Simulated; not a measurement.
# K2Sb2As6, r2SCAN0: a self-consistent calculation at fixed positions

Program: an electronic-structure code (development build), plane waves with its own PAW datasets. The cell is a known structure type with other elements put in, then strained and with its atoms displaced. It was generated, and needn't be a real material.

## Input

Lengths are in Å, energies in eV and positions fractional. Keys for the starting density, mixing and convergence are left out.

```yaml
crystal:
  lattice:
    - [2.382008, -5.562083, -0.003648]
    - [2.3856, -2.27368, -5.079786]
    - [5.311075, 5.560666, -0.002709]
  atoms:
    - { symbol: K, position: [0.710819, 0.64881, 0.056787] }
    - { symbol: K, position: [0.284702, 0.352569, 0.928732] }
    - { symbol: Sb, position: [0.316329, 0.836558, 0.477535] }
    - { symbol: Sb, position: [0.673598, 0.167139, 0.511884] }
    - { symbol: As, position: [0.754501, 0.760744, 0.662597] }
    - { symbol: As, position: [0.142259, 0.085349, 0.657597] }
    - { symbol: As, position: [0.425949, 0.469552, 0.659872] }
    - { symbol: As, position: [0.255827, 0.215553, 0.329924] }
    - { symbol: As, position: [0.841115, 0.908157, 0.338845] }
    - { symbol: As, position: [0.58347, 0.509136, 0.340058] }
kpoints:
  mp_grid: { grid: [2, 2, 2], shift: [0, 0, 0] }
magnetization:
  spin_polarized: false
scf:
  occupations: { method: fermi_dirac }
hamiltonian:
  pseudopotentials: { kind: paw }
  xc: r2scan0
basis:
  ecutwfc: 500
```

## Result

The hybrid ran on the mesh above. Its free energy and density were then corrected to a 4×4×3 mesh, by adding the change that an r2SCAN run showed between the two meshes.

- Free energy: -45246.3542 eV per cell, -4524.6354 eV per atom (its zero depends on the PAW datasets)
- Valence electrons: 138
- k-points at the start of the run: 8
- Spin: not polarised

Electrons near each atom are the smooth valence density's integral over a sphere (radii in Å: K 1.40, Sb 1.40, As 1.40). The spheres may overlap, only waves up to 11 Å⁻¹ are summed, and the values aren't ionic charges.

| Atom | Electrons |
|---|---|
| K 1 | 8.01 |
| K 2 | 8.04 |
| Sb 3 | 14.28 |
| Sb 4 | 14.50 |
| As 5 | 14.50 |
| As 6 | 14.62 |
| As 7 | 14.57 |
| As 8 | 14.60 |
| As 9 | 14.60 |
| As 10 | 14.65 |

Long-wave Fourier components of the smooth valence density, as its integral over the cell times exp(-iG·r), in electrons:

| h k l | d, Å | Re | Im |
|---|---|---|---|
| 0 0 1 | 6.850 | -55.2 | -0.70 |
| 1 1 0 | 5.082 | 1.49 | 0.00 |
| 0 1 0 | 5.077 | 3.73 | -1.14 |
| 1 0 -1 | 5.075 | 2.75 | -2.10 |
| 0 1 1 | 4.671 | -20.3 | -1.57 |
| 1 1 -1 | 4.669 | -19.9 | -0.74 |
| 1 0 0 | 4.665 | -20.7 | 1.06 |
| 1 1 1 | 3.671 | -17.9 | 0.01 |
| 1 0 -2 | 3.668 | -12.9 | 2.57 |
| 0 1 -1 | 3.667 | -15.4 | 2.40 |
| 0 0 2 | 3.425 | -2.72 | 1.23 |
| 0 1 2 | 3.236 | 13.1 | 2.16 |
| 1 1 -2 | 3.233 | 16.1 | -0.22 |
| 1 0 1 | 3.233 | 16.2 | 0.65 |

This state isn't known to be the ground state.
